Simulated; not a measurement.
# TiCs2Cl6C, PBE: a self-consistent calculation at fixed positions

Program: an electronic-structure code (development build), plane waves with its own PAW datasets. The cell is a crystal's, with a point defect. It was generated, and needn't be a real material.

## Input

Lengths are in Å, energies in eV and positions fractional. Keys for the starting density, mixing and convergence are left out.

```yaml
crystal:
  lattice:
    - [0.192974, 4.86878, 5.254475]
    - [5.194305, 0.139939, 5.307511]
    - [5.237324, 4.964835, 0.09692]
  atoms:
    - { symbol: Ti, position: [0.002803, 0.990364, 0.011487], spin: 1.0 }
    - { symbol: Cs, position: [0.259875, 0.226943, 0.241855] }
    - { symbol: Cs, position: [0.743423, 0.76475, 0.748234] }
    - { symbol: Cl, position: [0.759206, 0.226633, 0.242074] }
    - { symbol: Cl, position: [0.22275, 0.767587, 0.23806] }
    - { symbol: Cl, position: [0.214401, 0.773734, 0.780619] }
    - { symbol: Cl, position: [0.777616, 0.209167, 0.775093] }
    - { symbol: Cl, position: [0.236463, 0.23811, 0.762631] }
    - { symbol: Cl, position: [0.765935, 0.767791, 0.23201] }
    - { symbol: C, position: [0.522965, 0.518369, 0.495532] }
kpoints:
  mp_grid: { grid: [3, 3, 3], shift: [0.5, 0.5, 0.5] }
magnetization:
  spin_polarized: true
scf:
  occupations: { method: fermi_dirac }
hamiltonian:
  pseudopotentials: { kind: paw }
  xc: pbe
total_charge: -2
basis:
  ecutwfc: 420
```

## Result

- Free energy: -20564.6945 eV per cell, -2056.4695 eV per atom (its zero depends on the PAW datasets)
- Energy extrapolated to zero smearing: -20564.6071 eV per cell
- Valence electrons: 78
- k-points at the start of the run: 14
- Spin: collinear
- Total spin moment of the cell: about 4.0 μB

Electrons near each atom are the smooth valence density's integral over a sphere (radii in Å: Ti 1.40, Cs 1.40, Cl 1.28, C 1.06). The spheres may overlap, only waves up to 11 Å⁻¹ are summed, and the values aren't ionic charges. The spin moments are the program's own, from other spheres that don't overlap.

| Atom | Electrons | Spin moment, μB |
|---|---|---|
| Ti 1 | 11.57 | 1.02 |
| Cs 2 | 6.74 | 0.01 |
| Cs 3 | 6.74 | 0.01 |
| Cl 4 | 6.32 | 0.03 |
| Cl 5 | 6.40 | 0.02 |
| Cl 6 | 6.35 | 0.04 |
| Cl 7 | 6.37 | 0.03 |
| Cl 8 | 6.29 | 0.02 |
| Cl 9 | 6.32 | 0.04 |
| C 10 | 3.18 | 1.67 |

Long-wave Fourier components of the smooth valence density, as its integral over the cell times exp(-iG·r), in electrons:

| h k l | d, Å | Re | Im |
|---|---|---|---|
| 1 1 1 | 6.006 | 9.53 | 0.52 |
| 0 0 1 | 5.863 | 10.9 | -0.95 |
| 0 1 0 | 5.780 | 13.2 | 1.17 |
| 1 0 0 | 5.708 | 10.7 | 0.47 |
| 1 1 0 | 5.231 | 12.8 | 1.42 |
| 0 1 1 | 5.113 | 13.3 | 0.04 |
| 1 0 1 | 4.843 | 13.2 | -0.81 |
| 1 2 1 | 3.710 | 10.7 | 1.04 |
| 1 0 -1 | 3.605 | 10.8 | -1.08 |
| 1 1 2 | 3.602 | 10.8 | -0.08 |
| 2 1 1 | 3.567 | 10.6 | -0.37 |
| 0 1 -1 | 3.540 | 10.7 | 0.65 |
| 1 -1 0 | 3.436 | 10.7 | -0.98 |
| 2 2 1 | 3.171 | 6.17 | 1.59 |

This state isn't known to be the ground state.
